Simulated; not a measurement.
# Yb4InGe4, PBE: a self-consistent calculation at fixed positions

Program: an electronic-structure code (development build), plane waves with its own PAW datasets. The cell is a crystal's, with a point defect. It was generated, and needn't be a real material.

## Input

Lengths are in Å, energies in eV and positions fractional. Keys for the starting density, mixing and convergence are left out.

```yaml
crystal:
  lattice:
    - [7.169417, -0.015269, -0.099956]
    - [-0.015269, 7.143754, 0.073023]
    - [-0.059744, 0.043646, 4.350046]
  atoms:
    - { symbol: Yb, position: [0.201323, 0.690707, 0.539726] }
    - { symbol: Yb, position: [0.339462, 0.222969, 0.442182] }
    - { symbol: Yb, position: [0.822348, 0.316046, 0.490892] }
    - { symbol: Yb, position: [0.706941, 0.810846, 0.493001] }
    - { symbol: In, position: [0.537028, 0.521129, 0.997897] }
    - { symbol: Ge, position: [0.388907, 0.888217, 0.045779] }
    - { symbol: Ge, position: [0.114866, 0.380556, 0.935333] }
    - { symbol: Ge, position: [0.622279, 0.171858, 0.03317] }
    - { symbol: Ge, position: [0.863524, 0.631737, 0.048653] }
kpoints:
  mp_grid: { grid: [3, 3, 4], shift: [0.0, 0.5, 0.0] }
magnetization:
  spin_polarized: false
scf:
  occupations: { method: fermi_dirac }
  lower_state_search: "off"
hamiltonian:
  pseudopotentials: { kind: paw }
  xc: pbe
basis:
  ecutwfc: 420
```

## Result

- Free energy: -77960.7152 eV per cell, -8662.3017 eV per atom (its zero depends on the PAW datasets)
- Energy extrapolated to zero smearing: -77960.4912 eV per cell
- Valence electrons: 165
- k-points at the start of the run: 19
- Spin: not polarised

Electrons near each atom are the smooth valence density's integral over a sphere (radii in Å: Yb 1.40, In 1.40, Ge 1.40). The spheres may overlap, only waves up to 11 Å⁻¹ are summed, and the values aren't ionic charges.

| Atom | Electrons |
|---|---|
| Yb 1 | 22.01 |
| Yb 2 | 22.06 |
| Yb 3 | 22.14 |
| Yb 4 | 22.10 |
| In 5 | 11.70 |
| Ge 6 | 12.95 |
| Ge 7 | 12.97 |
| Ge 8 | 13.15 |
| Ge 9 | 13.19 |

Long-wave Fourier components of the smooth valence density, as its integral over the cell times exp(-iG·r), in electrons:

| h k l | d, Å | Re | Im |
|---|---|---|---|
| 1 0 0 | 7.167 | -13.7 | 5.99 |
| 0 1 0 | 7.143 | -18.8 | -1.75 |
| 1 -1 0 | 5.069 | -22.5 | -3.78 |
| 1 1 0 | 5.050 | -23.3 | 2.55 |
| 0 0 1 | 4.348 | -22.3 | -8.59 |
| 1 0 -1 | 3.764 | -14.7 | -8.27 |
| 0 1 1 | 3.748 | -11.4 | -7.66 |
| 0 1 -1 | 3.681 | -0.20 | 6.54 |
| 1 0 1 | 3.673 | -3.65 | 10.8 |
| 2 0 0 | 3.584 | -39.4 | 6.76 |
| 0 2 0 | 3.571 | -51.4 | 6.92 |
| 1 -1 -1 | 3.357 | 9.31 | -1.47 |
| 1 1 -1 | 3.303 | -0.49 | -17.1 |
| 1 1 1 | 3.287 | -3.95 | -0.72 |

This state isn't known to be the ground state.
